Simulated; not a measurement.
# InSmAg2, r2SCAN: a self-consistent calculation at fixed positions

Program: an electronic-structure code (development build), plane waves with its own PAW datasets. The cell is strained, with displaced atoms. It was generated, and needn't be a real material.

## Input

Lengths are in Å, energies in eV and positions fractional. Keys for the starting density, mixing and convergence are left out.

```yaml
crystal:
  lattice:
    - [0.106676, 3.535478, 3.583459]
    - [3.619263, 0.04244, 3.647696]
    - [3.625217, 3.605668, 0.036486]
  atoms:
    - { symbol: In, position: [0.986941, 0.988468, 0.98455] }
    - { symbol: Sm, position: [0.431866, 0.450188, 0.583662] }
    - { symbol: Ag, position: [0.259221, 0.231891, 0.264544] }
    - { symbol: Ag, position: [0.764213, 0.69971, 0.747336] }
kpoints:
  mp_grid: { grid: [5, 4, 4], shift: [0.0, 0.0, 0.0] }
magnetization:
  spin_polarized: false
scf:
  occupations: { method: tetrahedron }
hamiltonian:
  pseudopotentials: { kind: paw }
  xc: r2scan
basis:
  ecutwfc: 500
```

## Result

- Free energy: -29073.6020 eV per cell, -7268.4005 eV per atom (its zero depends on the PAW datasets)
- Valence electrons: 67
- k-points at the start of the run: 42
- Spin: not polarised

Electrons near each atom are the smooth valence density's integral over a sphere (radii in Å: In 1.40, Sm 1.40, Ag 1.40). The spheres may overlap, only waves up to 11 Å⁻¹ are summed, and the values aren't ionic charges.

| Atom | Electrons |
|---|---|
| In 1 | 11.46 |
| Sm 2 | 13.76 |
| Ag 3 | 18.12 |
| Ag 4 | 18.13 |

Long-wave Fourier components of the smooth valence density, as its integral over the cell times exp(-iG·r), in electrons:

| h k l | d, Å | Re | Im |
|---|---|---|---|
| 1 1 1 | 4.195 | 2.55 | 0.43 |
| 0 0 1 | 4.139 | -1.76 | 6.60 |
| 0 1 0 | 4.128 | -4.07 | -3.40 |
| 1 0 0 | 4.031 | -0.11 | -3.84 |
| 1 1 0 | 3.596 | -11.9 | 4.23 |
| 0 1 1 | 3.567 | -9.09 | -5.61 |
| 1 0 1 | 3.548 | -9.51 | 3.69 |
| 1 2 1 | 2.569 | 32.9 | 12.5 |
| 1 1 2 | 2.556 | 34.6 | 1.42 |
| 0 1 -1 | 2.536 | 32.4 | 10.7 |
| 2 1 1 | 2.515 | 33.3 | 6.98 |
| 1 0 -1 | 2.497 | 31.9 | 4.88 |
| 1 -1 0 | 2.476 | 33.6 | -5.21 |
| 1 2 2 | 2.186 | -6.32 | 0.66 |

This state isn't known to be the ground state.
